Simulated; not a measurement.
# Rh4K4, a composed functional: a self-consistent calculation at fixed positions

Program: an electronic-structure code (development build), plane waves with its own PAW datasets. The cell is a known structure type with other elements put in, then strained and with its atoms displaced. It was generated, and needn't be a real material.

## Input

Lengths are in Å, energies in eV and positions fractional. Keys for the starting density, mixing and convergence are left out.

```yaml
crystal:
  lattice:
    - [8.062822, 0.023947, -0.099434]
    - [0.013781, 4.615235, -0.019385]
    - [-0.076393, -0.025879, 6.249391]
  atoms:
    - { symbol: Rh, position: [0.035702, 0.257396, 0.620864] }
    - { symbol: Rh, position: [0.471214, 0.739785, 0.13508] }
    - { symbol: Rh, position: [0.538593, 0.268961, 0.871948] }
    - { symbol: Rh, position: [0.971739, 0.748899, 0.384486] }
    - { symbol: K, position: [0.182364, 0.242016, 0.132474] }
    - { symbol: K, position: [0.329527, 0.748492, 0.609979] }
    - { symbol: K, position: [0.681287, 0.259813, 0.378876] }
    - { symbol: K, position: [0.814663, 0.746376, 0.863406] }
kpoints:
  mp_grid: { grid: [3, 4, 3], shift: [0.5, 0.5, 0.5] }
magnetization:
  spin_polarized: false
scf:
  occupations: { method: fermi_dirac }
  lower_state_search: "off"
hamiltonian:
  pseudopotentials: { kind: paw }
  xc: { exchange: { rpw86: 0.73, pbe: 0.27 }, correlation: lyp }
basis:
  ecutwfc: 420
```

## Result

- Free energy: -31932.9029 eV per cell, -3991.6129 eV per atom (its zero depends on the PAW datasets)
- Energy extrapolated to zero smearing: -31932.5770 eV per cell
- Valence electrons: 104
- k-points at the start of the run: 18
- Spin: not polarised

Electrons near each atom are the smooth valence density's integral over a sphere (radii in Å: Rh 1.40, K 1.40). The spheres may overlap, only waves up to 11 Å⁻¹ are summed, and the values aren't ionic charges.

| Atom | Electrons |
|---|---|
| Rh 1 | 15.96 |
| Rh 2 | 15.95 |
| Rh 3 | 15.94 |
| Rh 4 | 15.96 |
| K 5 | 7.89 |
| K 6 | 7.90 |
| K 7 | 7.91 |
| K 8 | 7.90 |

Long-wave Fourier components of the smooth valence density, as its integral over the cell times exp(-iG·r), in electrons:

| h k l | d, Å | Re | Im |
|---|---|---|---|
| 1 0 0 | 8.061 | -0.66 | 0.54 |
| 0 0 1 | 6.248 | -3.07 | -0.34 |
| 1 0 -1 | 4.998 | -29.5 | 0.49 |
| 1 0 1 | 4.881 | -32.9 | 1.79 |
| 0 1 0 | 4.615 | -3.61 | 0.11 |
| 2 0 0 | 4.030 | 31.7 | -2.23 |
| 1 1 0 | 4.015 | 1.92 | -1.40 |
| 1 -1 0 | 3.995 | 1.94 | -0.23 |
| 0 1 -1 | 3.727 | -19.2 | -0.13 |
| 0 1 1 | 3.698 | 17.9 | -1.97 |
| 2 0 -1 | 3.425 | -2.41 | -0.77 |
| 1 1 -1 | 3.408 | -4.22 | 0.44 |
| 1 -1 -1 | 3.373 | 7.89 | -0.80 |
| 1 -1 1 | 3.358 | 10.4 | -0.05 |

This state isn't known to be the ground state.
